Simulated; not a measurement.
# PbNiF6, r2SCAN: a self-consistent calculation at fixed positions

Program: an electronic-structure code (development build), plane waves with its own PAW datasets. The cell matches entry 1527520 of the Crystallography Open Database, at 1.023 times its volume per atom.

## Input

Lengths are in Å, energies in eV and positions fractional. Keys for the starting density, mixing and convergence are left out.

```yaml
crystal:
  lattice:
    - [2.624556, 4.545862, 0.0]
    - [-2.624556, 4.545862, 0.0]
    - [0.0, -3.030571, 4.701703]
  atoms:
    - { symbol: Pb, position: [0.5, 0.5, 0.5] }
    - { symbol: Ni, position: [0.0, 0.0, 0.0] }
    - { symbol: F, position: [0.239, 0.619, 0.76] }
    - { symbol: F, position: [0.902, 0.239, 0.76] }
    - { symbol: F, position: [0.619, 0.902, 0.76] }
    - { symbol: F, position: [0.761, 0.381, 0.24] }
    - { symbol: F, position: [0.098, 0.761, 0.24] }
    - { symbol: F, position: [0.381, 0.098, 0.24] }
kpoints:
  mp_grid: { grid: [4, 4, 4], shift: [0.0, 0.0, 0.5] }
magnetization:
  spin_polarized: false
scf:
  occupations: { method: fermi_dirac }
  lower_state_search: "off"
hamiltonian:
  pseudopotentials: { kind: paw }
  xc: r2scan
basis:
  ecutwfc: 500
```

## Result

- Free energy: -22623.0053 eV per cell, -2827.8757 eV per atom (its zero depends on the PAW datasets)
- Energy extrapolated to zero smearing: -22622.9254 eV per cell
- Valence electrons: 74
- k-points at the start of the run: 12
- Spin: not polarised

Electrons near each atom are the smooth valence density's integral over a sphere (radii in Å: Pb 1.40, Ni 1.38, F 0.96). The spheres may overlap, only waves up to 11 Å⁻¹ are summed, and the values aren't ionic charges.

| Atom | Electrons |
|---|---|
| Pb 1 | 12.02 |
| Ni 2 | 17.67 |
| F 3 | 6.70 |
| F 4 | 6.70 |
| F 5 | 6.70 |
| F 6 | 6.70 |
| F 7 | 6.70 |
| F 8 | 6.70 |

Long-wave Fourier components of the smooth valence density, as its integral over the cell times exp(-iG·r), in electrons:

| h k l | d, Å | Re | Im |
|---|---|---|---|
| 0 0 1 | 4.702 | 7.77 | 0.00 |
| 1 0 0 | 4.327 | 7.39 | 0.00 |
| 0 1 0 | 4.327 | 7.39 | 0.00 |
| 1 1 -1 | 4.327 | 7.39 | 0.00 |
| 1 0 -1 | 3.821 | 26.8 | 0.00 |
| 1 1 0 | 3.821 | 26.8 | 0.00 |
| 0 1 -1 | 3.821 | 26.8 | 0.00 |
| 0 1 1 | 2.786 | 17.1 | 0.00 |
| 1 0 1 | 2.786 | 17.1 | 0.00 |
| 1 1 -2 | 2.786 | 17.1 | 0.00 |
| 1 -1 0 | 2.625 | 4.32 | 0.00 |
| 2 1 -1 | 2.625 | 4.32 | 0.00 |
| 1 2 -1 | 2.625 | 4.32 | 0.00 |
| 1 0 -2 | 2.397 | 4.97 | 0.00 |

This state isn't known to be the ground state.
